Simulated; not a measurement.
# Te2U2O2, PBE: a self-consistent calculation at fixed positions

Program: an electronic-structure code (development build), plane waves with its own PAW datasets. The cell matches entry 1535734 of the Crystallography Open Database, at 1.043 times its volume per atom.

## Input

Lengths are in Å, energies in eV and positions fractional. Keys for the starting density, mixing and convergence are left out.

```yaml
crystal:
  lattice:
    - [4.068466, 0.0, 0.0]
    - [0.0, 4.068466, 0.0]
    - [0.0, 0.0, 7.606572]
  atoms:
    - { symbol: Te, position: [0.0, 0.5, 0.635] }
    - { symbol: Te, position: [0.5, 0.0, 0.365] }
    - { symbol: U, position: [0.0, 0.5, 0.17] }
    - { symbol: U, position: [0.5, 0.0, 0.83] }
    - { symbol: O, position: [0.0, 0.0, 0.0] }
    - { symbol: O, position: [0.5, 0.5, 0.0] }
kpoints:
  mp_grid: { grid: [5, 5, 3], shift: [0.5, 0.5, 0.5] }
magnetization:
  spin_polarized: false
scf:
  occupations: { method: fermi_dirac }
  lower_state_search: "off"
hamiltonian:
  pseudopotentials: { kind: paw }
  xc: pbe
basis:
  ecutwfc: 420
```

## Result

- Free energy: -43282.3183 eV per cell, -7213.7197 eV per atom (its zero depends on the PAW datasets)
- Energy extrapolated to zero smearing: -43281.9774 eV per cell
- Valence electrons: 72
- k-points at the start of the run: 12
- Spin: not polarised

Electrons near each atom are the smooth valence density's integral over a sphere (radii in Å: Te 1.40, U 1.40, O 0.95). The spheres may overlap, only waves up to 11 Å⁻¹ are summed, and the values aren't ionic charges.

| Atom | Electrons |
|---|---|
| Te 1 | 14.18 |
| Te 2 | 14.18 |
| U 3 | 10.81 |
| U 4 | 10.81 |
| O 5 | 5.67 |
| O 6 | 5.67 |

Long-wave Fourier components of the smooth valence density, as the integral over the cell of the density times exp(-iG·r), in electrons:

| h k l | d, Å | Re | Im |
|---|---|---|---|
| 0 0 1 | 7.607 | 3.59 | 0.00 |
| 0 0 2 | 3.803 | -1.04 | 0.00 |
| 0 1 1 | 3.587 | 0.00 | -3.93 |
| 0 1 -1 | 3.587 | 0.00 | 3.93 |
| 1 0 1 | 3.587 | 0.00 | 3.93 |
| 1 0 -1 | 3.587 | 0.00 | -3.93 |
| 1 1 0 | 2.877 | -19.5 | 0.00 |
| 1 -1 0 | 2.877 | -19.5 | 0.00 |
| 0 1 2 | 2.778 | 0.00 | 25.5 |
| 0 1 -2 | 2.778 | 0.00 | -25.5 |
| 1 0 2 | 2.778 | 0.00 | -25.5 |
| 1 0 -2 | 2.778 | 0.00 | 25.5 |
| 1 1 1 | 2.691 | 15.2 | 0.00 |
| 1 1 -1 | 2.691 | 15.2 | 0.00 |

This state isn't known to be the ground state.
